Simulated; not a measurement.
# I3CsSi, a composed functional: a self-consistent calculation at fixed positions

Program: an electronic-structure code (development build), plane waves with its own PAW datasets. The cell is a known structure type with other elements put in, at an estimated volume. It was generated, and needn't be a real material.

## Input

Lengths are in Å, energies in eV and positions fractional. Keys for the starting density, mixing and convergence are left out.

```yaml
crystal:
  lattice:
    - [4.177031, 2.411606, 3.534849]
    - [-4.177031, 2.411606, 3.534849]
    - [0.0, -4.823221, 3.534849]
  atoms:
    - { symbol: I, position: [0.50693, 0.99874, 0.50693] }
    - { symbol: I, position: [0.50693, 0.50693, 0.99874] }
    - { symbol: I, position: [0.99874, 0.50693, 0.50693] }
    - { symbol: Cs, position: [0.01, 0.01, 0.01] }
    - { symbol: Si, position: [0.53943, 0.53943, 0.53943] }
kpoints:
  mp_grid: { grid: [3, 3, 3], shift: [0.5, 0.5, 0.5] }
magnetization:
  spin_polarized: false
scf:
  occupations: { method: fermi_dirac }
  lower_state_search: "off"
hamiltonian:
  pseudopotentials: { kind: paw }
  xc: { exchange: r2scan, correlation: pbe }
basis:
  ecutwfc: 500
```

## Result

- Free energy: -28911.1141 eV per cell, -5782.2228 eV per atom (its zero depends on the PAW datasets)
- Energy extrapolated to zero smearing: -28911.1121 eV per cell
- Valence electrons: 64
- k-points at the start of the run: 6
- Spin: not polarised

Electrons near each atom are the smooth valence density's integral over a sphere (radii in Å: I 1.40, Cs 1.40, Si 1.40). The spheres may overlap, only waves up to 11 Å⁻¹ are summed, and the values aren't ionic charges.

| Atom | Electrons |
|---|---|
| I 1 | 15.10 |
| I 2 | 15.10 |
| I 3 | 15.10 |
| Cs 4 | 6.67 |
| Si 5 | 2.80 |

Long-wave Fourier components of the smooth valence density, as its integral over the cell times exp(-iG·r), in electrons:

| h k l | d, Å | Re | Im |
|---|---|---|---|
| 0 0 1 | 5.976 | -10.9 | 1.65 |
| 0 1 0 | 5.976 | -10.9 | 1.65 |
| 1 0 0 | 5.976 | -10.9 | 1.65 |
| 0 1 1 | 4.277 | -6.31 | -1.73 |
| 1 1 0 | 4.277 | -6.31 | -1.73 |
| 1 0 1 | 4.277 | -6.31 | -1.73 |
| 0 1 -1 | 4.177 | -6.02 | 0.00 |
| 1 0 -1 | 4.177 | -6.02 | 0.00 |
| 1 -1 0 | 4.177 | -6.02 | 0.00 |
| 1 1 1 | 3.535 | 37.2 | -2.53 |
| 1 1 -1 | 3.424 | 36.1 | -0.80 |
| 1 -1 1 | 3.424 | 36.1 | -0.80 |
| 1 -1 -1 | 3.424 | 36.1 | 0.80 |
| 0 0 2 | 2.988 | 33.9 | -2.33 |

This state isn't known to be the ground state.
